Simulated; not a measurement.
# AuDy2Si4Al6, PBE: a self-consistent calculation at fixed positions

Program: an electronic-structure code (development build), plane waves with its own PAW datasets. The cell is a slab in vacuum. It was generated, and needn't be a real material.

## Input

Lengths are in Å, energies in eV and positions fractional. Keys for the starting density, mixing and convergence are left out.

```yaml
crystal:
  lattice:
    - [4.399852, 0.0, 0.0]
    - [-1.850468, -17.254228, 0.0]
    - [0.0, 0.0, 13.936476]
  atoms:
    - { symbol: Au, position: [0.809846, 0.002594, 0.111372] }
    - { symbol: Dy, position: [0.973946, 0.316454, 0.252434] }
    - { symbol: Dy, position: [0.177344, 0.707496, 0.213993] }
    - { symbol: Si, position: [0.010571, 0.399391, 0.064921] }
    - { symbol: Si, position: [0.61397, 0.607767, 0.138491] }
    - { symbol: Si, position: [0.409816, 0.209249, 0.176396] }
    - { symbol: Si, position: [0.199811, 0.801898, 0.031528] }
    - { symbol: Al, position: [0.3316, 0.051359, 0.18781] }
    - { symbol: Al, position: [0.295238, 0.95812, 0.011012] }
    - { symbol: Al, position: [0.896817, 0.160284, 0.084751] }
    - { symbol: Al, position: [0.754864, 0.848258, 0.111811] }
    - { symbol: Al, position: [0.50997, 0.454305, 0.155337] }
    - { symbol: Al, position: [0.06558, 0.558271, 0.047602] }
kpoints:
  mp_grid: { grid: [4, 1, 1], shift: [0.0, 0.0, 0.0] }
magnetization:
  spin_polarized: false
scf:
  occupations: { method: fermi_dirac }
  lower_state_search: "off"
hamiltonian:
  pseudopotentials: { kind: paw }
  xc: pbe
basis:
  ecutwfc: 420
```

## Result

- Free energy: -40114.5502 eV per cell, -3085.7346 eV per atom (its zero depends on the PAW datasets)
- Energy extrapolated to zero smearing: -40113.6368 eV per cell
- Valence electrons: 93
- k-points at the start of the run: 3
- Spin: not polarised

Electrons near each atom are the smooth valence density's integral over a sphere (radii in Å: Au 1.40, Dy 1.40, Si 1.40, Al 1.40). The spheres may overlap, only waves up to 11 Å⁻¹ are summed, and the values aren't ionic charges.

| Atom | Electrons |
|---|---|
| Au 1 | 17.94 |
| Dy 2 | 17.82 |
| Dy 3 | 17.84 |
| Si 4 | 2.97 |
| Si 5 | 3.15 |
| Si 6 | 3.09 |
| Si 7 | 3.06 |
| Al 8 | 1.90 |
| Al 9 | 1.79 |
| Al 10 | 1.77 |
| Al 11 | 1.90 |
| Al 12 | 1.83 |
| Al 13 | 1.77 |

Long-wave Fourier components of the smooth valence density, as its integral over the cell times exp(-iG·r), in electrons:

| h k l | d, Å | Re | Im |
|---|---|---|---|
| 0 1 0 | 17.254 | 4.92 | 0.70 |
| 0 0 1 | 13.937 | 42.5 | -67.9 |
| 0 1 1 | 10.842 | 9.81 | 7.82 |
| 0 1 -1 | 10.842 | 14.1 | 4.30 |
| 0 2 0 | 8.627 | -8.40 | 3.60 |
| 0 2 1 | 7.335 | 12.7 | 14.4 |
| 0 2 -1 | 7.335 | 9.73 | -16.0 |
| 0 0 2 | 6.968 | -25.5 | -43.3 |
| 0 1 2 | 6.461 | 20.5 | -7.44 |
| 0 1 -2 | 6.461 | 7.22 | 17.6 |
| 0 3 0 | 5.751 | 39.3 | -6.69 |
| 0 2 2 | 5.421 | 21.6 | -10.7 |
| 0 2 -2 | 5.421 | 33.4 | 9.90 |
| 0 3 1 | 5.316 | 5.16 | -38.1 |

This state isn't known to be the ground state.
